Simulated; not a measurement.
# La2S4Cs4, PBE: a self-consistent calculation at fixed positions

Program: an electronic-structure code (development build), plane waves with its own PAW datasets. The cell is a known structure type with other elements put in, at an estimated volume. It was generated, and needn't be a real material.

## Input

Lengths are in Å, energies in eV and positions fractional. Keys for the starting density, mixing and convergence are left out.

```yaml
crystal:
  lattice:
    - [0.0, 0.0, 6.891753]
    - [7.824883, 0.0, 0.0]
    - [3.912441, 7.384095, -3.445877]
  atoms:
    - { symbol: La, position: [0.25, 0.0, 0.0] }
    - { symbol: La, position: [0.75, 0.0, 0.0] }
    - { symbol: S, position: [0.90209, 0.27841, 0.80418] }
    - { symbol: S, position: [0.09791, 0.72159, 0.19582] }
    - { symbol: S, position: [0.59791, 0.08259, 0.19582] }
    - { symbol: S, position: [0.40209, 0.91741, 0.80418] }
    - { symbol: Cs, position: [0.14886, 0.19093, 0.29772] }
    - { symbol: Cs, position: [0.85114, 0.80907, 0.70228] }
    - { symbol: Cs, position: [0.35114, 0.48865, 0.70228] }
    - { symbol: Cs, position: [0.64886, 0.51135, 0.29772] }
kpoints:
  mp_grid: { grid: [3, 3, 3], shift: [0.0, 0.0, 0.0] }
magnetization:
  spin_polarized: false
scf:
  occupations: { method: fermi_dirac, width: 0.0684 }
  lower_state_search: "off"
hamiltonian:
  pseudopotentials: { kind: paw }
  xc: pbe
basis:
  ecutwfc: 420
```

## Result

- Free energy: -38803.0186 eV per cell, -3880.3019 eV per atom (its zero depends on the PAW datasets)
- Energy extrapolated to zero smearing: -38802.9733 eV per cell
- Valence electrons: 82
- k-points at the start of the run: 8
- Spin: not polarised

Electrons near each atom are the smooth valence density's integral over a sphere (radii in Å: La 1.40, S 1.32, Cs 1.40). The spheres may overlap, only waves up to 11 Å⁻¹ are summed, and the values aren't ionic charges.

| Atom | Electrons |
|---|---|
| La 1 | 8.49 |
| La 2 | 8.49 |
| S 3 | 5.39 |
| S 4 | 5.39 |
| S 5 | 5.39 |
| S 6 | 5.39 |
| Cs 7 | 6.68 |
| Cs 8 | 6.68 |
| Cs 9 | 6.68 |
| Cs 10 | 6.68 |

Long-wave Fourier components of the smooth valence density, as its integral over the cell times exp(-iG·r), in electrons:

| h k l | d, Å | Re | Im |
|---|---|---|---|
| 0 0 1 | 7.384 | 16.9 | 0.00 |
| 0 1 1 | 6.914 | 16.1 | 0.00 |
| 0 1 0 | 6.914 | 16.1 | 0.00 |
| 1 -1 -2 | 4.236 | -1.58 | 0.00 |
| 1 1 1 | 4.236 | -1.58 | 0.00 |
| 1 1 -1 | 4.236 | 1.58 | 0.00 |
| 1 -1 0 | 4.236 | 1.58 | 0.00 |
| 0 1 2 | 4.167 | 20.5 | 0.00 |
| 0 1 -1 | 4.167 | 20.5 | 0.00 |
| 0 2 1 | 3.912 | -6.04 | 0.00 |
| 0 0 2 | 3.692 | -14.2 | 0.00 |
| 0 2 2 | 3.457 | 9.21 | 0.00 |
| 0 2 0 | 3.457 | 9.21 | 0.00 |
| 2 0 -1 | 3.446 | 18.7 | 0.00 |

This state isn't known to be the ground state.
